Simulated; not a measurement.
# TbGdS2, a composed functional: a self-consistent calculation at fixed positions

Program: an electronic-structure code (development build), plane waves with its own PAW datasets. The cell is a known structure type with other elements put in, then strained and with its atoms displaced. It was generated, and needn't be a real material.

## Input

Lengths are in Å, energies in eV and positions fractional. Keys for the starting density, mixing and convergence are left out.

```yaml
crystal:
  lattice:
    - [4.083883, -0.040345, -0.03328]
    - [-2.076881, 3.557214, 0.014513]
    - [-0.033301, -2.362201, 7.031744]
  atoms:
    - { symbol: Tb, position: [0.494681, 0.073286, 0.513047] }
    - { symbol: Gd, position: [0.109916, 0.006508, 0.023704] }
    - { symbol: S, position: [0.199698, 0.453215, 0.738828] }
    - { symbol: S, position: [0.736084, 0.470677, 0.266583] }
kpoints:
  mp_grid: { grid: [5, 5, 3], shift: [0.5, 0.5, 0.0] }
magnetization:
  spin_polarized: false
scf:
  occupations: { method: fermi_dirac }
hamiltonian:
  pseudopotentials: { kind: paw }
  xc: { exchange: r2scan, correlation: pbe }
basis:
  ecutwfc: 500
```

## Result

- Free energy: -21108.1166 eV per cell, -5277.0292 eV per atom (its zero depends on the PAW datasets)
- Energy extrapolated to zero smearing: -21108.0074 eV per cell
- Valence electrons: 49
- k-points at the start of the run: 38
- Spin: not polarised

Electrons near each atom are the smooth valence density's integral over a sphere (radii in Å: Tb 1.40, Gd 1.40, S 1.32). The spheres may overlap, only waves up to 11 Å⁻¹ are summed, and the values aren't ionic charges.

| Atom | Electrons |
|---|---|
| Tb 1 | 16.82 |
| Gd 2 | 15.89 |
| S 3 | 5.44 |
| S 4 | 5.50 |

Long-wave Fourier components of the smooth valence density, as its integral over the cell times exp(-iG·r), in electrons:

| h k l | d, Å | Re | Im |
|---|---|---|---|
| 0 0 1 | 7.030 | -2.05 | -0.96 |
| 1 -1 0 | 3.525 | -2.32 | -13.4 |
| 0 0 2 | 3.515 | 17.4 | -5.41 |
| 0 1 -1 | 3.489 | 0.05 | 6.12 |
| 1 0 0 | 3.450 | -2.98 | -7.81 |
| 1 -1 1 | 3.365 | 13.2 | -2.92 |
| 0 1 0 | 3.352 | 16.6 | -7.63 |
| 1 0 -1 | 3.342 | 16.1 | -5.93 |
| 1 -1 -1 | 2.973 | 24.3 | 1.13 |
| 0 1 -2 | 2.939 | 26.0 | 0.70 |
| 1 0 1 | 2.900 | 23.1 | -7.27 |
| 1 0 -2 | 2.716 | -1.25 | -5.80 |
| 0 1 1 | 2.708 | 0.91 | 3.88 |
| 1 -1 2 | 2.706 | -3.48 | -11.5 |

This state isn't known to be the ground state.
